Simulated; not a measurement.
# S2BiCo2, r2SCAN: a self-consistent calculation at fixed positions

Program: an electronic-structure code (development build), plane waves with its own PAW datasets. The cell is a known structure type with other elements put in, at an estimated volume. It was generated, and needn't be a real material.

## Input

Lengths are in Å, energies in eV and positions fractional. Keys for the starting density, mixing and convergence are left out.

```yaml
crystal:
  lattice:
    - [0.0, 3.79116168, 0.0]
    - [3.79116168, 0.0, 0.0]
    - [1.89558084, 1.89558084, -6.5648606]
  atoms:
    - { symbol: S, position: [0.3474, 0.3474, 0.3052] }
    - { symbol: S, position: [0.6526, 0.6526, 0.6948] }
    - { symbol: Bi, position: [0.0, 0.0, 0.0] }
    - { symbol: Co, position: [0.75, 0.25, 0.5] }
    - { symbol: Co, position: [0.25, 0.75, 0.5] }
kpoints:
  mp_grid: { grid: [5, 5, 3], shift: [0.0, 0.0, 0.0] }
magnetization:
  spin_polarized: true
scf:
  occupations: { method: fermi_dirac, width: 0.0234 }
hamiltonian:
  pseudopotentials: { kind: paw }
  xc: r2scan
basis:
  ecutwfc: 500
```

## Result

- Free energy: -24485.7916 eV per cell, -4897.1583 eV per atom (its zero depends on the PAW datasets)
- Energy extrapolated to zero smearing: -24485.7891 eV per cell
- Valence electrons: 61
- k-points at the start of the run: 24
- Spin: collinear
- Total spin moment of the cell: about 3.8 μB

Electrons near each atom are the smooth valence density's integral over a sphere (radii in Å: S 1.32, Bi 1.40, Co 1.39). The spheres may overlap, only waves up to 11 Å⁻¹ are summed, and the values aren't ionic charges. The spin moments are the program's own, from other spheres that don't overlap.

| Atom | Electrons | Spin moment, μB |
|---|---|---|
| S 1 | 5.52 | 0.10 |
| S 2 | 5.52 | 0.10 |
| Bi 3 | 12.59 | -0.19 |
| Co 4 | 16.89 | 1.93 |
| Co 5 | 16.89 | 1.93 |

Long-wave Fourier components of the smooth valence density, as its integral over the cell times exp(-iG·r), in electrons:

| h k l | d, Å | Re | Im |
|---|---|---|---|
| 0 0 1 | 6.565 | -22.2 | 0.00 |
| 0 1 0 | 3.642 | 5.35 | 0.00 |
| 0 1 1 | 3.642 | 5.35 | 0.00 |
| 1 0 0 | 3.642 | 5.35 | 0.00 |
| 1 0 1 | 3.642 | 5.35 | 0.00 |
| 0 0 2 | 3.282 | 30.3 | 0.00 |
| 0 1 2 | 2.865 | 12.1 | 0.00 |
| 0 1 -1 | 2.865 | 12.1 | 0.00 |
| 1 0 2 | 2.865 | 12.1 | 0.00 |
| 1 0 -1 | 2.865 | 12.1 | 0.00 |
| 1 1 1 | 2.681 | -12.6 | 0.00 |
| 1 -1 0 | 2.681 | -12.6 | 0.00 |
| 1 1 0 | 2.482 | 27.5 | 0.00 |
| 1 1 2 | 2.482 | 27.5 | 0.00 |

This state isn't known to be the ground state.
